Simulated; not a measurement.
# Pb6Rb2Zr, r2SCAN: a self-consistent calculation at fixed positions

Program: an electronic-structure code (development build), plane waves with its own PAW datasets. The cell is a known structure type with other elements put in, at an estimated volume. It was generated, and needn't be a real material.

## Input

Lengths are in Å, energies in eV and positions fractional. Keys for the starting density, mixing and convergence are left out.

```yaml
crystal:
  lattice:
    - [7.513055, 0.0, 0.0]
    - [-3.756528, 6.506501, 0.0]
    - [0.0, 0.0, 5.878722]
  atoms:
    - { symbol: Pb, position: [0.167, 0.833, 0.206] }
    - { symbol: Pb, position: [0.167, 0.334, 0.206] }
    - { symbol: Pb, position: [0.666, 0.833, 0.206] }
    - { symbol: Pb, position: [0.833, 0.167, 0.794] }
    - { symbol: Pb, position: [0.334, 0.167, 0.794] }
    - { symbol: Pb, position: [0.833, 0.666, 0.794] }
    - { symbol: Rb, position: [0.3333, 0.6667, 0.691] }
    - { symbol: Rb, position: [0.6667, 0.3333, 0.309] }
    - { symbol: Zr, position: [0.0, 0.0, 0.0] }
kpoints:
  mp_grid: { grid: [3, 3, 3], shift: [0.0, 0.0, 0.0] }
magnetization:
  spin_polarized: false
scf:
  occupations: { method: methfessel_paxton, width: 0.0353 }
  lower_state_search: "off"
hamiltonian:
  pseudopotentials: { kind: paw }
  xc: r2scan
basis:
  ecutwfc: 500
```

## Result

- Free energy: -82270.6454 eV per cell, -9141.1828 eV per atom (its zero depends on the PAW datasets)
- Energy extrapolated to zero smearing: -82270.6449 eV per cell
- Valence electrons: 114
- k-points at the start of the run: 10
- Spin: not polarised

Electrons near each atom are the smooth valence density's integral over a sphere (radii in Å: Pb 1.40, Rb 1.40, Zr 1.40). The spheres may overlap, only waves up to 11 Å⁻¹ are summed, and the values aren't ionic charges.

| Atom | Electrons |
|---|---|
| Pb 1 | 12.18 |
| Pb 2 | 12.18 |
| Pb 3 | 12.18 |
| Pb 4 | 12.18 |
| Pb 5 | 12.18 |
| Pb 6 | 12.18 |
| Rb 7 | 7.50 |
| Rb 8 | 7.50 |
| Zr 9 | 11.19 |

Long-wave Fourier components of the smooth valence density, as its integral over the cell times exp(-iG·r), in electrons:

| h k l | d, Å | Re | Im |
|---|---|---|---|
| 0 1 0 | 6.506 | 14.7 | 0.00 |
| 1 0 0 | 6.506 | 14.7 | 0.00 |
| 1 -1 0 | 6.506 | 14.7 | 0.00 |
| 0 0 1 | 5.879 | 23.7 | 0.00 |
| 0 1 1 | 4.362 | 20.8 | 0.00 |
| 0 1 -1 | 4.362 | 5.90 | 0.00 |
| 1 0 1 | 4.362 | 5.90 | 0.00 |
| 1 0 -1 | 4.362 | 20.8 | 0.00 |
| 1 -1 1 | 4.362 | 20.8 | 0.00 |
| 1 -1 -1 | 4.362 | 5.90 | 0.00 |
| 1 1 0 | 3.756 | -0.09 | 0.00 |
| 1 -2 0 | 3.756 | -0.09 | 0.00 |
| 2 -1 0 | 3.756 | -0.09 | 0.00 |
| 0 2 0 | 3.253 | -22.4 | 0.00 |

This state isn't known to be the ground state.
